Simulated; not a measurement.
# Ta5As4F, r2SCAN: a self-consistent calculation at fixed positions

Program: an electronic-structure code (development build), plane waves with its own PAW datasets. The cell is a crystal's, with a point defect. It was generated, and needn't be a real material.

## Input

Lengths are in Å, energies in eV and positions fractional. Keys for the starting density, mixing and convergence are left out.

```yaml
crystal:
  lattice:
    - [-0.020975, 0.007889, 3.566643]
    - [5.135922, -5.213751, 1.742092]
    - [5.045175, 5.102028, -1.802013]
  atoms:
    - { symbol: Ta, position: [0.998315, 0.997534, 0.996844] }
    - { symbol: As, position: [0.307025, 0.76496, 0.333874] }
    - { symbol: As, position: [0.055002, 0.667723, 0.772892] }
    - { symbol: As, position: [0.717569, 0.235616, 0.666562] }
    - { symbol: As, position: [0.939126, 0.338076, 0.227423] }
    - { symbol: Ta, position: [0.38408, 0.932327, 0.679693] }
    - { symbol: Ta, position: [0.309054, 0.327051, 0.937816] }
    - { symbol: Ta, position: [0.630351, 0.051868, 0.327562] }
    - { symbol: Ta, position: [0.728059, 0.679245, 0.072532] }
    - { symbol: F, position: [0.029091, 0.549118, 0.484186] }
kpoints:
  mp_grid: { grid: [5, 3, 3], shift: [0.5, 0.5, 0.0] }
magnetization:
  spin_polarized: false
scf:
  occupations: { method: fermi_dirac }
  lower_state_search: "off"
hamiltonian:
  pseudopotentials: { kind: paw }
  xc: r2scan
basis:
  ecutwfc: 500
```

## Result

- Free energy: -69991.8999 eV per cell, -6999.1900 eV per atom (its zero depends on the PAW datasets)
- Energy extrapolated to zero smearing: -69991.8171 eV per cell
- Valence electrons: 132
- k-points at the start of the run: 23
- Spin: not polarised

Electrons near each atom are the smooth valence density's integral over a sphere (radii in Å: Ta 1.40, As 1.40, F 0.96). The spheres may overlap, only waves up to 11 Å⁻¹ are summed, and the values aren't ionic charges.

| Atom | Electrons |
|---|---|
| Ta 1 | 11.16 |
| As 2 | 14.24 |
| As 3 | 14.20 |
| As 4 | 14.15 |
| As 5 | 14.14 |
| Ta 6 | 11.05 |
| Ta 7 | 11.04 |
| Ta 8 | 11.00 |
| Ta 9 | 11.08 |
| F 10 | 6.68 |

Long-wave Fourier components of the smooth valence density, as its integral over the cell times exp(-iG·r), in electrons:

| h k l | d, Å | Re | Im |
|---|---|---|---|
| 0 1 0 | 7.328 | 4.39 | 3.73 |
| 0 0 1 | 7.170 | 5.21 | -0.86 |
| 0 1 -1 | 5.161 | -4.51 | -3.26 |
| 0 1 1 | 5.089 | -1.94 | -0.94 |
| 0 2 0 | 3.664 | -17.9 | -1.09 |
| 0 0 2 | 3.585 | -17.6 | 1.27 |
| 1 0 -1 | 3.378 | 4.27 | 0.77 |
| 1 0 0 | 3.375 | 13.0 | 0.77 |
| 1 1 -1 | 3.366 | 14.0 | -2.47 |
| 1 1 0 | 3.354 | 1.53 | 2.83 |
| 0 2 -1 | 3.281 | -9.07 | 5.01 |
| 0 2 1 | 3.244 | 7.08 | 2.36 |
| 0 1 -2 | 3.238 | 9.11 | 0.56 |
| 0 1 2 | 3.203 | -11.1 | 0.52 |

This state isn't known to be the ground state.
